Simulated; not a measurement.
# BiTe2Rb, PBE with spin-orbit coupling: a self-consistent calculation at fixed positions

Program: an electronic-structure code (development build), plane waves with its own PAW datasets. The cell is a known structure type with other elements put in, at an estimated volume. It was generated, and needn't be a real material.

## Input

Lengths are in Å, energies in eV and positions fractional. Keys for the starting density, mixing and convergence are left out.

```yaml
crystal:
  lattice:
    - [1.312129, -4.531152, 0.0]
    - [1.312129, -2.075593, -4.02781]
    - [8.479699, 0.0, 0.0]
  atoms:
    - { symbol: Bi, position: [0.5, 0.5, 0.5] }
    - { symbol: Te, position: [0.75, 0.75, 0.75] }
    - { symbol: Te, position: [0.25, 0.25, 0.25] }
    - { symbol: Rb, position: [0.0, 0.0, 0.0] }
kpoints:
  mp_grid: { grid: [5, 5, 3], shift: [0.0, 0.0, 0.0] }
magnetization:
  noncollinear: true
  spin_orbit: true
scf:
  occupations: { method: fermi_dirac }
hamiltonian:
  pseudopotentials: { kind: paw_fr }
  xc: pbe
basis:
  ecutwfc: 420
```

## Result

- Free energy: -29673.2863 eV per cell, -7418.3216 eV per atom (its zero depends on the PAW datasets)
- Energy extrapolated to zero smearing: -29673.2771 eV per cell
- Valence electrons: 56
- k-points at the start of the run: 24
- Spin: spinor wavefunctions, with every site's spin moment under 0.01 μB

Electrons near each atom are the smooth valence density's integral over a sphere (radii in Å: Bi 1.40, Te 1.40, Rb 1.40). The spheres may overlap, only waves up to 11 Å⁻¹ are summed, and the values aren't ionic charges.

| Atom | Electrons |
|---|---|
| Bi 1 | 12.59 |
| Te 2 | 14.06 |
| Te 3 | 14.06 |
| Rb 4 | 7.51 |

Long-wave Fourier components of the smooth valence density, as the integral over the cell of the density times exp(-iG·r), in electrons:

| h k l | d, Å | Re | Im |
|---|---|---|---|
| 0 0 1 | 8.030 | -5.60 | 0.00 |
| 1 1 1 | 4.028 | -4.48 | 0.00 |
| 0 1 0 | 4.028 | -4.48 | 0.00 |
| 1 0 0 | 4.028 | -4.48 | 0.00 |
| 0 0 2 | 4.015 | -7.64 | 0.00 |
| 0 1 1 | 3.869 | -7.50 | 0.00 |
| 1 0 1 | 3.869 | -7.50 | 0.00 |
| 1 1 0 | 3.869 | -7.50 | 0.00 |
| 1 1 2 | 3.381 | 34.3 | 0.00 |
| 0 1 -1 | 3.381 | 34.3 | 0.00 |
| 1 0 -1 | 3.381 | 34.3 | 0.00 |
| 0 1 2 | 3.116 | -3.79 | 0.00 |
| 1 0 2 | 3.116 | -3.79 | 0.00 |
| 1 1 -1 | 3.116 | -3.79 | 0.00 |

This state isn't known to be the ground state.
